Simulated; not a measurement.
# CoBi2Cl6, r2SCAN: a self-consistent calculation at fixed positions

Program: an electronic-structure code (development build), plane waves with its own PAW datasets. The cell is a known structure type with other elements put in, at an estimated volume. It was generated, and needn't be a real material.

## Input

Lengths are in Å, energies in eV and positions fractional. Keys for the starting density, mixing and convergence are left out.

```yaml
crystal:
  lattice:
    - [0.0, 4.93302142, 4.93302142]
    - [4.93302142, 0.0, 4.93302142]
    - [4.93302142, 4.93302142, 0.0]
  atoms:
    - { symbol: Co, position: [0.0, 0.0, 0.0] }
    - { symbol: Bi, position: [0.25, 0.25, 0.25] }
    - { symbol: Bi, position: [0.75, 0.75, 0.75] }
    - { symbol: Cl, position: [0.76, 0.24, 0.24] }
    - { symbol: Cl, position: [0.24, 0.76, 0.24] }
    - { symbol: Cl, position: [0.24, 0.76, 0.76] }
    - { symbol: Cl, position: [0.76, 0.24, 0.76] }
    - { symbol: Cl, position: [0.24, 0.24, 0.76] }
    - { symbol: Cl, position: [0.76, 0.76, 0.24] }
kpoints:
  mp_grid: { grid: [3, 3, 3], shift: [0.0, 0.0, 0.0] }
magnetization:
  spin_polarized: false
scf:
  occupations: { method: fermi_dirac }
  lower_state_search: "off"
hamiltonian:
  pseudopotentials: { kind: paw }
  xc: r2scan
basis:
  ecutwfc: 500
```

## Result

- Free energy: -36458.6337 eV per cell, -4050.9593 eV per atom (its zero depends on the PAW datasets)
- Energy extrapolated to zero smearing: -36458.4310 eV per cell
- Valence electrons: 89
- k-points at the start of the run: 4
- Spin: not polarised

Electrons near each atom are the smooth valence density's integral over a sphere (radii in Å: Co 1.39, Bi 1.40, Cl 1.28). The spheres may overlap, only waves up to 11 Å⁻¹ are summed, and the values aren't ionic charges.

| Atom | Electrons |
|---|---|
| Co 1 | 16.46 |
| Bi 2 | 12.42 |
| Bi 3 | 12.42 |
| Cl 4 | 6.14 |
| Cl 5 | 6.14 |
| Cl 6 | 6.14 |
| Cl 7 | 6.14 |
| Cl 8 | 6.14 |
| Cl 9 | 6.14 |

Long-wave Fourier components of the smooth valence density, as its integral over the cell times exp(-iG·r), in electrons:

| h k l | d, Å | Re | Im |
|---|---|---|---|
| 0 1 0 | 5.696 | 17.5 | 0.00 |
| 1 0 0 | 5.696 | 17.5 | 0.00 |
| 1 1 1 | 5.696 | 17.5 | 0.00 |
| 0 0 1 | 5.696 | 17.5 | 0.00 |
| 0 1 1 | 4.933 | 3.45 | 0.00 |
| 1 0 1 | 4.933 | 3.45 | 0.00 |
| 1 1 0 | 4.933 | 3.45 | 0.00 |
| 1 -1 0 | 3.488 | 22.9 | 0.00 |
| 1 2 1 | 3.488 | 22.9 | 0.00 |
| 2 1 1 | 3.488 | 22.9 | 0.00 |
| 0 1 -1 | 3.488 | 22.9 | 0.00 |
| 1 0 -1 | 3.488 | 22.9 | 0.00 |
| 1 1 2 | 3.488 | 22.9 | 0.00 |
| 0 2 1 | 2.975 | 12.0 | 0.00 |

This state isn't known to be the ground state.
